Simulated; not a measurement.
# Co2O4, r2SCAN: a self-consistent calculation at fixed positions

Program: an electronic-structure code (development build), plane waves with its own PAW datasets. The cell is a known structure type with other elements put in, then strained and with its atoms displaced. It was generated, and needn't be a real material.

## Input

Lengths are in Å, energies in eV and positions fractional. Keys for the starting density, mixing and convergence are left out.

```yaml
crystal:
  lattice:
    - [4.475018, -0.05395, -0.065067]
    - [-0.05395, 4.468429, -0.056218]
    - [-0.044856, -0.038756, 2.965287]
  atoms:
    - { symbol: Co, position: [0.98506, 0.999379, 0.018844], spin: 3.0 }
    - { symbol: Co, position: [0.496242, 0.487865, 0.506704], spin: 3.0 }
    - { symbol: O, position: [0.308441, 0.280371, 0.017658] }
    - { symbol: O, position: [0.207148, 0.84059, 0.520495] }
    - { symbol: O, position: [0.671423, 0.659198, 0.047444] }
    - { symbol: O, position: [0.780175, 0.168321, 0.473615] }
kpoints:
  mp_grid: { grid: [4, 4, 6], shift: [0.0, 0.5, 0.5] }
magnetization:
  spin_polarized: true
scf:
  occupations: { method: methfessel_paxton, width: 0.0356 }
hamiltonian:
  pseudopotentials: { kind: paw }
  xc: r2scan
basis:
  ecutwfc: 500
```

## Result

- Free energy: -12532.3019 eV per cell, -2088.7170 eV per atom (its zero depends on the PAW datasets)
- Energy extrapolated to zero smearing: -12532.3019 eV per cell
- Valence electrons: 58
- k-points at the start of the run: 48
- Spin: collinear
- Total spin moment of the cell: about 2.0 μB

Electrons near each atom are the smooth valence density's integral over a sphere (radii in Å: Co 1.39, O 0.95). The spheres may overlap, only waves up to 11 Å⁻¹ are summed, and the values aren't ionic charges. The spin moments are the program's own, from other spheres that don't overlap.

| Atom | Electrons | Spin moment, μB |
|---|---|---|
| Co 1 | 17.53 | 0.50 |
| Co 2 | 17.71 | 0.50 |
| O 3 | 5.62 | 0.20 |
| O 4 | 5.57 | 0.15 |
| O 5 | 5.65 | 0.25 |
| O 6 | 5.62 | 0.26 |

Long-wave Fourier components of the smooth valence density, as the integral over the cell of the density times exp(-iG·r), in electrons:

| h k l | d, Å | Re | Im |
|---|---|---|---|
| 1 0 0 | 4.473 | -2.04 | 0.80 |
| 0 1 0 | 4.466 | 1.62 | -1.92 |
| 1 -1 0 | 3.200 | 27.8 | -1.14 |
| 1 1 0 | 3.122 | 27.5 | 1.02 |
| 0 0 1 | 2.964 | -0.19 | -2.88 |
| 1 0 -1 | 2.505 | 15.6 | 2.01 |
| 0 1 -1 | 2.500 | 16.0 | 1.46 |
| 0 1 1 | 2.440 | 15.0 | -0.81 |
| 1 0 1 | 2.437 | 18.9 | -0.17 |
| 2 0 0 | 2.236 | 10.1 | 1.38 |
| 0 2 0 | 2.233 | 12.9 | -0.01 |
| 1 1 -1 | 2.193 | -10.4 | -1.03 |
| 1 -1 -1 | 2.177 | 10.3 | 2.95 |
| 1 -1 1 | 2.171 | 11.6 | -1.02 |

This state isn't known to be the ground state.
